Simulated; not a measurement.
# F6VHf, PBE with spin-orbit coupling: a self-consistent calculation at fixed positions

Program: an electronic-structure code (development build), plane waves with its own PAW datasets. The cell is strained, with displaced atoms. It was generated, and needn't be a real material.

## Input

Lengths are in Å, energies in eV and positions fractional. Keys for the starting density, mixing and convergence are left out.

```yaml
crystal:
  lattice:
    - [-0.002481, 3.931388, 3.927747]
    - [3.930256, 0.001844, 3.923422]
    - [3.930718, 3.927526, 0.001381]
  atoms:
    - { symbol: F, position: [0.253171, 0.287552, 0.732789] }
    - { symbol: F, position: [0.781363, 0.749918, 0.228107] }
    - { symbol: F, position: [0.774549, 0.24113, 0.239061] }
    - { symbol: F, position: [0.250826, 0.761484, 0.750717] }
    - { symbol: F, position: [0.220948, 0.749362, 0.281146] }
    - { symbol: F, position: [0.744566, 0.24986, 0.742732] }
    - { symbol: V, position: [0.505438, 0.554951, 0.476175], spin: 2, spin_axis: [0.70739, 0.70682, 0.00025] }
    - { symbol: Hf, position: [0.011173, 0.004589, 0.993425] }
kpoints:
  mp_grid: { grid: [4, 4, 4], shift: [0.5, 0.5, 0.0] }
magnetization:
  noncollinear: true
  spin_orbit: true
scf:
  occupations: { method: fermi_dirac }
hamiltonian:
  pseudopotentials: { kind: paw_fr }
  xc: pbe
basis:
  ecutwfc: 420
```

## Result

- Free energy: -23511.1361 eV per cell, -2938.8920 eV per atom (its zero depends on the PAW datasets)
- Energy extrapolated to zero smearing: -23511.1357 eV per cell
- Valence electrons: 81
- k-points at the start of the run: 64
- Spin: spinor wavefunctions
- Total spin moment of the cell: about (2.1, 2.1, 0.0) μB

Electrons near each atom are the smooth valence density's integral over a sphere (radii in Å: F 0.96, V 1.40, Hf 1.40). The spheres may overlap, only waves up to 11 Å⁻¹ are summed, and the values aren't ionic charges. The spin moments are the program's own, under a smooth weight round each atom that overlaps its neighbours', so an atom can show some of a neighbour's spin and they needn't add up to the total.

| Atom | Electrons | Spin moment (x, y, z), μB |
|---|---|---|
| F 1 | 6.76 | 0.08, 0.08, 0.00 |
| F 2 | 6.86 | 0.16, 0.16, 0.00 |
| F 3 | 6.80 | 0.06, 0.06, 0.00 |
| F 4 | 6.84 | 0.14, 0.14, 0.00 |
| F 5 | 6.81 | 0.13, 0.13, 0.00 |
| F 6 | 6.77 | 0.10, 0.10, 0.00 |
| V 7 | 12.94 | 1.65, 1.65, 0.00 |
| Hf 8 | 24.92 | 0.05, 0.05, 0.00 |

Long-wave Fourier components of the smooth valence density, as its integral over the cell times exp(-iG·r), in electrons:

| h k l | d, Å | Re | Im |
|---|---|---|---|
| 1 0 0 | 4.540 | 13.7 | -1.21 |
| 1 1 1 | 4.536 | 10.1 | 1.11 |
| 0 0 1 | 4.534 | 9.91 | -0.47 |
| 0 1 0 | 4.534 | 10.6 | 2.96 |
| 0 1 1 | 3.932 | 41.5 | -2.78 |
| 1 0 1 | 3.929 | 41.7 | -0.27 |
| 1 1 0 | 3.925 | 41.2 | -2.51 |
| 1 -1 0 | 2.780 | 13.5 | 1.52 |
| 1 0 -1 | 2.779 | 13.8 | 2.15 |
| 2 1 1 | 2.779 | 13.8 | -4.93 |
| 1 1 2 | 2.778 | 14.0 | -0.05 |
| 1 2 1 | 2.777 | 12.9 | -2.42 |
| 0 1 -1 | 2.775 | 13.3 | -3.68 |
| 1 -1 -1 | 2.372 | 9.75 | -2.07 |

This state isn't known to be the ground state.
